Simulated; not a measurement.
# In4Au2Ca2, PBE: a self-consistent calculation at fixed positions

Program: an electronic-structure code (development build), plane waves with its own PAW datasets. The cell is strained, with displaced atoms. It was generated, and needn't be a real material.

## Input

Lengths are in Å, energies in eV and positions fractional. Keys for the starting density, mixing and convergence are left out.

```yaml
crystal:
  lattice:
    - [4.51027, 0.029229, -0.01465]
    - [2.220715, -5.324611, 0.057505]
    - [0.024388, 0.091646, -7.53649]
  atoms:
    - { symbol: In, position: [0.340027, 0.330301, 0.955387] }
    - { symbol: In, position: [0.591206, 0.731866, 0.437992] }
    - { symbol: In, position: [0.644737, 0.720232, 0.042269] }
    - { symbol: In, position: [0.330301, 0.333978, 0.559977] }
    - { symbol: Au, position: [0.748653, 0.480604, 0.717611] }
    - { symbol: Au, position: [0.214015, 0.590784, 0.227847] }
    - { symbol: Ca, position: [0.02328, 0.890111, 0.725116] }
    - { symbol: Ca, position: [0.947698, 0.129612, 0.243894] }
kpoints:
  mp_grid: { grid: [4, 4, 3], shift: [0.0, 0.0, 0.0] }
magnetization:
  spin_polarized: false
scf:
  occupations: { method: fermi_dirac }
  lower_state_search: "off"
hamiltonian:
  pseudopotentials: { kind: paw }
  xc: pbe
basis:
  ecutwfc: 420
```

## Result

- Free energy: -52326.4758 eV per cell, -6540.8095 eV per atom (its zero depends on the PAW datasets)
- Energy extrapolated to zero smearing: -52326.4341 eV per cell
- Valence electrons: 110
- k-points at the start of the run: 26
- Spin: not polarised

Electrons near each atom are the smooth valence density's integral over a sphere (radii in Å: In 1.40, Au 1.40, Ca 1.40). The spheres may overlap, only waves up to 11 Å⁻¹ are summed, and the values aren't ionic charges.

| Atom | Electrons |
|---|---|
| In 1 | 11.64 |
| In 2 | 11.67 |
| In 3 | 11.59 |
| In 4 | 11.62 |
| Au 5 | 18.09 |
| Au 6 | 18.11 |
| Ca 7 | 8.46 |
| Ca 8 | 8.46 |

Long-wave Fourier components of the smooth valence density, as its integral over the cell times exp(-iG·r), in electrons:

| h k l | d, Å | Re | Im |
|---|---|---|---|
| 0 0 1 | 7.535 | -1.33 | -0.26 |
| 0 1 0 | 5.338 | -31.8 | 8.58 |
| 0 1 -1 | 4.406 | -11.9 | 4.27 |
| 0 1 1 | 4.307 | 11.5 | -3.26 |
| 1 0 0 | 4.174 | -6.90 | -2.10 |
| 1 1 0 | 4.136 | -1.03 | 0.48 |
| 0 0 2 | 3.767 | -10.6 | -11.5 |
| 1 0 1 | 3.675 | -14.3 | -3.63 |
| 1 1 -1 | 3.631 | -12.1 | 8.07 |
| 1 0 -1 | 3.627 | 15.6 | -0.47 |
| 1 1 1 | 3.620 | 7.66 | 2.28 |
| 0 1 -2 | 3.114 | 5.23 | -9.55 |
| 0 1 2 | 3.043 | 4.12 | 3.79 |
| 1 0 2 | 2.818 | -25.7 | -7.12 |

This state isn't known to be the ground state.
